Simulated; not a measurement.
# Ce4Ir4Dy2, r2SCAN: a self-consistent calculation at fixed positions

Program: an electronic-structure code (development build), plane waves with its own PAW datasets. The cell is a known structure type with other elements put in, at an estimated volume. It was generated, and needn't be a real material.

## Input

Lengths are in Å, energies in eV and positions fractional. Keys for the starting density, mixing and convergence are left out.

```yaml
crystal:
  lattice:
    - [7.925806, 0.0, 0.0]
    - [0.0, 7.925806, 0.0]
    - [0.0, 0.0, 3.873839]
  atoms:
    - { symbol: Ce, position: [0.1773, 0.6773, 0.5] }
    - { symbol: Ce, position: [0.3227, 0.1773, 0.5] }
    - { symbol: Ce, position: [0.8227, 0.3227, 0.5] }
    - { symbol: Ce, position: [0.6773, 0.8227, 0.5] }
    - { symbol: Ir, position: [0.376, 0.876, 0.0] }
    - { symbol: Ir, position: [0.124, 0.376, 0.0] }
    - { symbol: Ir, position: [0.624, 0.124, 0.0] }
    - { symbol: Ir, position: [0.876, 0.624, 0.0] }
    - { symbol: Dy, position: [0.0, 0.0, 0.0] }
    - { symbol: Dy, position: [0.5, 0.5, 0.0] }
kpoints:
  mp_grid: { grid: [3, 3, 5], shift: [0.0, 0.0, 0.0] }
magnetization:
  spin_polarized: false
scf:
  occupations: { method: fermi_dirac }
  lower_state_search: standard
hamiltonian:
  pseudopotentials: { kind: paw }
  xc: r2scan
basis:
  ecutwfc: 500
```

## Result

- Free energy: -95387.1717 eV per cell, -9538.7172 eV per atom (its zero depends on the PAW datasets)
- Energy extrapolated to zero smearing: -95386.5859 eV per cell
- Valence electrons: 156
- k-points at the start of the run: 23 (the crystal's symmetry wasn't imposed)
- Spin: not polarised

Electrons near each atom are the smooth valence density's integral over a sphere (radii in Å: Ce 1.40, Ir 1.40, Dy 1.40). The spheres may overlap, only waves up to 11 Å⁻¹ are summed, and the values aren't ionic charges.

| Atom | Electrons |
|---|---|
| Ce 1 | 9.36 |
| Ce 2 | 9.36 |
| Ce 3 | 9.36 |
| Ce 4 | 9.36 |
| Ir 5 | 16.00 |
| Ir 6 | 16.00 |
| Ir 7 | 16.00 |
| Ir 8 | 16.00 |
| Dy 9 | 17.89 |
| Dy 10 | 17.89 |

Long-wave Fourier components of the smooth valence density, as its integral over the cell times exp(-iG·r), in electrons:

| h k l | d, Å | Re | Im |
|---|---|---|---|
| 1 1 0 | 5.604 | -2.20 | 0.00 |
| 1 -1 0 | 5.604 | -2.20 | 0.00 |
| 0 2 0 | 3.963 | 13.9 | 0.00 |
| 2 0 0 | 3.963 | 13.9 | 0.00 |
| 0 0 1 | 3.874 | 52.9 | 0.00 |
| 1 2 0 | 3.545 | 16.1 | 0.00 |
| 1 -2 0 | 3.545 | -16.1 | 0.00 |
| 2 1 0 | 3.545 | -16.1 | 0.00 |
| 2 -1 0 | 3.545 | 16.1 | 0.00 |
| 1 1 1 | 3.187 | 8.79 | 0.00 |
| 1 1 -1 | 3.187 | 8.79 | 0.00 |
| 1 -1 1 | 3.187 | 8.79 | 0.00 |
| 1 -1 -1 | 3.187 | 8.79 | 0.00 |
| 2 2 0 | 2.802 | 30.0 | 0.00 |

This state isn't known to be the ground state.
